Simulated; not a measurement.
# GdTiO3, PBE: a self-consistent calculation at fixed positions

Program: an electronic-structure code (development build), plane waves with its own PAW datasets. The cell is a known structure type with other elements put in, then strained and with its atoms displaced. It was generated, and needn't be a real material.

## Input

Lengths are in Å, energies in eV and positions fractional. Keys for the starting density, mixing and convergence are left out.

```yaml
crystal:
  lattice:
    - [3.769118, -0.000611, 0.003391]
    - [-0.000611, 3.764629, 0.005854]
    - [0.003391, 0.005854, 3.769496]
  atoms:
    - { symbol: Gd, position: [0.527719, 0.484317, 0.503412] }
    - { symbol: Ti, position: [0.015923, 0.011255, 0.009081] }
    - { symbol: O, position: [0.504194, 0.008969, 0.00208] }
    - { symbol: O, position: [0.032193, 0.528977, 0.004768] }
    - { symbol: O, position: [0.05347, 0.996246, 0.521158] }
kpoints:
  mp_grid: { grid: [5, 5, 5], shift: [0.5, 0.5, 0.5] }
magnetization:
  spin_polarized: false
scf:
  occupations: { method: fermi_dirac }
  lower_state_search: "off"
hamiltonian:
  pseudopotentials: { kind: paw }
  xc: pbe
basis:
  ecutwfc: 420
```

## Result

- Free energy: -13534.7844 eV per cell, -2706.9569 eV per atom (its zero depends on the PAW datasets)
- Energy extrapolated to zero smearing: -13534.4093 eV per cell
- Valence electrons: 48
- k-points at the start of the run: 63
- Spin: not polarised

Electrons near each atom are the smooth valence density's integral over a sphere (radii in Å: Gd 1.40, Ti 1.40, O 0.95). The spheres may overlap, only waves up to 11 Å⁻¹ are summed, and the values aren't ionic charges.

| Atom | Electrons |
|---|---|
| Gd 1 | 15.85 |
| Ti 2 | 12.97 |
| O 3 | 5.82 |
| O 4 | 5.82 |
| O 5 | 5.82 |

Long-wave Fourier components of the smooth valence density, as the integral over the cell of the density times exp(-iG·r), in electrons:

| h k l | d, Å | Re | Im |
|---|---|---|---|
| 0 0 1 | 3.769 | 1.08 | 0.24 |
| 1 0 0 | 3.769 | 0.81 | -1.23 |
| 0 1 0 | 3.765 | 1.16 | -1.09 |
| 0 1 1 | 2.668 | 12.0 | 0.95 |
| 1 0 1 | 2.668 | 12.0 | -1.79 |
| 1 -1 0 | 2.664 | 11.3 | -4.28 |
| 1 1 0 | 2.663 | 11.9 | -1.20 |
| 1 0 -1 | 2.663 | 11.8 | -1.55 |
| 0 1 -1 | 2.660 | 11.9 | 0.85 |
| 1 1 1 | 2.179 | -11.9 | 2.71 |
| 1 -1 -1 | 2.176 | -12.1 | 2.60 |
| 1 -1 1 | 2.175 | -11.7 | 3.45 |
| 1 1 -1 | 2.171 | -12.1 | 1.83 |
| 0 0 2 | 1.885 | 18.7 | -1.74 |

This state isn't known to be the ground state. Spin polarisation was switched off, and a magnetic state may lie much lower.
